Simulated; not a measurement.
# Li2B2H8, a composed functional: a self-consistent calculation at fixed positions

Program: an electronic-structure code (development build), plane waves with its own PAW datasets. The cell is a slab in vacuum. It was generated, and needn't be a real material.

## Input

Lengths are in Å, energies in eV and positions fractional. Keys for the starting density, mixing and convergence are left out.

```yaml
crystal:
  lattice:
    - [4.294804, 0.0, 0.0]
    - [-0.047761, -6.981206, 0.0]
    - [0.0, 0.0, 19.22626148]
  atoms:
    - { symbol: Li, position: [0.504423, 0.995025, 0.46745834] }
    - { symbol: Li, position: [0.995105, 0.496883, 0.53224973] }
    - { symbol: B, position: [0.503162, 0.572049, 0.46854113] }
    - { symbol: B, position: [0.996632, 0.069866, 0.53236801] }
    - { symbol: H, position: [0.496906, 0.415759, 0.46806045] }
    - { symbol: H, position: [0.000234, 0.908625, 0.53207985] }
    - { symbol: H, position: [0.302856, 0.627534, 0.44254656] }
    - { symbol: H, position: [0.999147, 0.125707, 0.48212166] }
    - { symbol: H, position: [0.700057, 0.62313, 0.44210363] }
    - { symbol: H, position: [0.19657, 0.122321, 0.55786869] }
    - { symbol: H, position: [0.502735, 0.624438, 0.51862579] }
    - { symbol: H, position: [0.805082, 0.124122, 0.55789637] }
kpoints:
  mp_grid: { grid: [4, 3, 1], shift: [0.5, 0.5, 0.0] }
magnetization:
  spin_polarized: false
scf:
  occupations: { method: fermi_dirac }
  lower_state_search: "off"
hamiltonian:
  pseudopotentials: { kind: paw }
  xc: { exchange: rpbe, correlation: pbe }
efield:
  axis: 3
  dipole_correction: true
basis:
  ecutwfc: 420
```

## Result

- Free energy: -852.3564 eV per cell, -71.0297 eV per atom (its zero depends on the PAW datasets)
- Energy extrapolated to zero smearing: -852.3564 eV per cell
- Valence electrons: 20
- k-points at the start of the run: 6
- Spin: not polarised

Electrons near each atom are the smooth valence density's integral over a sphere (radii in Å: Li 1.40, B 1.15, H 0.66). The spheres may overlap, only waves up to 11 Å⁻¹ are summed, and the values aren't ionic charges.

| Atom | Electrons |
|---|---|
| Li 1 | 2.24 |
| Li 2 | 2.24 |
| B 3 | 4.37 |
| B 4 | 4.35 |
| H 5 | 0.87 |
| H 6 | 0.84 |
| H 7 | 0.89 |
| H 8 | 0.93 |
| H 9 | 0.91 |
| H 10 | 0.91 |
| H 11 | 0.94 |
| H 12 | 0.93 |

Long-wave Fourier components of the smooth valence density, as its integral over the cell times exp(-iG·r), in electrons:

| h k l | d, Å | Re | Im |
|---|---|---|---|
| 0 0 1 | 19.226 | -19.2 | 0.02 |
| 0 0 2 | 9.613 | 16.9 | -0.04 |
| 0 1 0 | 6.981 | 0.01 | 0.12 |
| 0 1 1 | 6.562 | 1.11 | 1.21 |
| 0 1 -1 | 6.562 | -1.12 | -1.43 |
| 0 0 3 | 6.409 | -13.5 | 0.04 |
| 0 1 2 | 5.649 | -2.01 | -2.24 |
| 0 1 -2 | 5.649 | 1.99 | 2.45 |
| 0 0 4 | 4.807 | 9.72 | -0.04 |
| 0 1 3 | 4.721 | 2.53 | 2.76 |
| 0 1 -3 | 4.721 | -2.46 | -2.94 |
| 1 0 0 | 4.295 | 0.03 | 0.22 |
| 1 0 1 | 4.191 | -0.02 | 1.94 |
| 1 0 -1 | 4.191 | -0.02 | -2.37 |

This state isn't known to be the ground state.
